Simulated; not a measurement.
# Cl12Ti4, PBE +U: a self-consistent calculation at fixed positions

Program: an electronic-structure code (development build), plane waves with its own PAW datasets. The cell is a slab in vacuum. It was generated, and needn't be a real material.

## Input

Lengths are in Å, energies in eV and positions fractional. Keys for the starting density, mixing and convergence are left out.

```yaml
crystal:
  lattice:
    - [6.025549, 0.0, 0.0]
    - [-0.476439, -11.832552, 0.0]
    - [0.0, 0.0, 21.03041474]
  atoms:
    - { symbol: Cl, position: [0.266583, 0.632654, 0.41398048] }
    - { symbol: Cl, position: [0.564181, 0.870949, 0.41728554] }
    - { symbol: Cl, position: [0.060233, 0.374477, 0.49846245] }
    - { symbol: Cl, position: [0.783325, 0.135004, 0.49637123] }
    - { symbol: Cl, position: [0.606343, 0.86986, 0.58721356] }
    - { symbol: Cl, position: [0.235917, 0.644744, 0.58758299] }
    - { symbol: Cl, position: [0.221884, 0.144816, 0.58760466] }
    - { symbol: Cl, position: [0.608786, 0.370915, 0.58338169] }
    - { symbol: Cl, position: [0.746323, 0.639766, 0.50865562] }
    - { symbol: Cl, position: [0.088371, 0.873496, 0.50228583] }
    - { symbol: Cl, position: [0.602699, 0.366906, 0.40417653] }
    - { symbol: Cl, position: [0.226239, 0.131617, 0.40511329] }
    - { symbol: Ti, position: [0.910024, 0.759393, 0.59582347], spin: 1.0 }
    - { symbol: Ti, position: [0.933723, 0.259023, 0.57735683], spin: 1.0 }
    - { symbol: Ti, position: [0.417902, 0.75987, 0.49910518], spin: 1.0 }
    - { symbol: Ti, position: [0.909638, 0.251, 0.41255555], spin: 1.0 }
kpoints:
  mp_grid: { grid: [3, 2, 1], shift: [0.5, 0.5, 0.0] }
magnetization:
  spin_polarized: true
scf:
  occupations: { method: gaussian, width: 0.1492 }
hamiltonian:
  pseudopotentials: { kind: paw }
  xc: pbe
  hubbard:
    sites: [{ species: Ti, l: d, u_eff: 1.96 }]
    projectors: all-electron-ortho-atomic
efield:
  axis: 3
  dipole_correction: true
  amplitude: 0.022
basis:
  ecutwfc: 420
```

## Result

- Free energy: -22967.1599 eV per cell, -1435.4475 eV per atom (its zero depends on the PAW datasets)
- Energy extrapolated to zero smearing: -22967.1591 eV per cell
- Valence electrons: 132
- k-points at the start of the run: 3
- Spin: collinear
- Total spin moment of the cell: about 4.0 μB

Electrons near each atom are the smooth valence density's integral over a sphere (radii in Å: Cl 1.28, Ti 1.40). The spheres may overlap, only waves up to 11 Å⁻¹ are summed, and the values aren't ionic charges. The spin moments are the program's own, from other spheres that don't overlap.

| Atom | Electrons | Spin moment, μB |
|---|---|---|
| Cl 1 | 6.11 | -0.01 |
| Cl 2 | 6.15 | -0.01 |
| Cl 3 | 6.27 | -0.01 |
| Cl 4 | 6.27 | -0.01 |
| Cl 5 | 6.29 | 0.00 |
| Cl 6 | 6.25 | 0.00 |
| Cl 7 | 6.22 | -0.03 |
| Cl 8 | 6.18 | -0.03 |
| Cl 9 | 6.20 | -0.01 |
| Cl 10 | 6.19 | -0.01 |
| Cl 11 | 6.17 | -0.04 |
| Cl 12 | 6.16 | -0.04 |
| Ti 13 | 10.77 | 1.39 |
| Ti 14 | 10.89 | 0.80 |
| Ti 15 | 10.65 | 0.10 |
| Ti 16 | 10.67 | 0.86 |

Long-wave Fourier components of the smooth valence density, as its integral over the cell times exp(-iG·r), in electrons:

| h k l | d, Å | Re | Im |
|---|---|---|---|
| 0 0 1 | 21.030 | -117 | 5.56 |
| 0 1 0 | 11.833 | 0.84 | 0.11 |
| 0 0 2 | 10.515 | 77.2 | -9.58 |
| 0 1 1 | 10.312 | -8.72 | -1.39 |
| 0 1 -1 | 10.312 | 7.10 | -1.34 |
| 0 1 2 | 7.860 | 12.9 | 4.90 |
| 0 1 -2 | 7.860 | -11.4 | 4.39 |
| 0 0 3 | 7.010 | -28.9 | 11.0 |
| 0 1 3 | 6.031 | -11.6 | -9.50 |
| 0 1 -3 | 6.031 | 10.4 | -8.04 |
| 1 0 0 | 6.021 | 11.1 | 5.90 |
| 0 2 0 | 5.916 | -47.4 | 4.09 |
| 1 0 1 | 5.788 | -13.1 | 0.50 |
| 1 0 -1 | 5.788 | -6.87 | -11.2 |

This state isn't known to be the ground state.
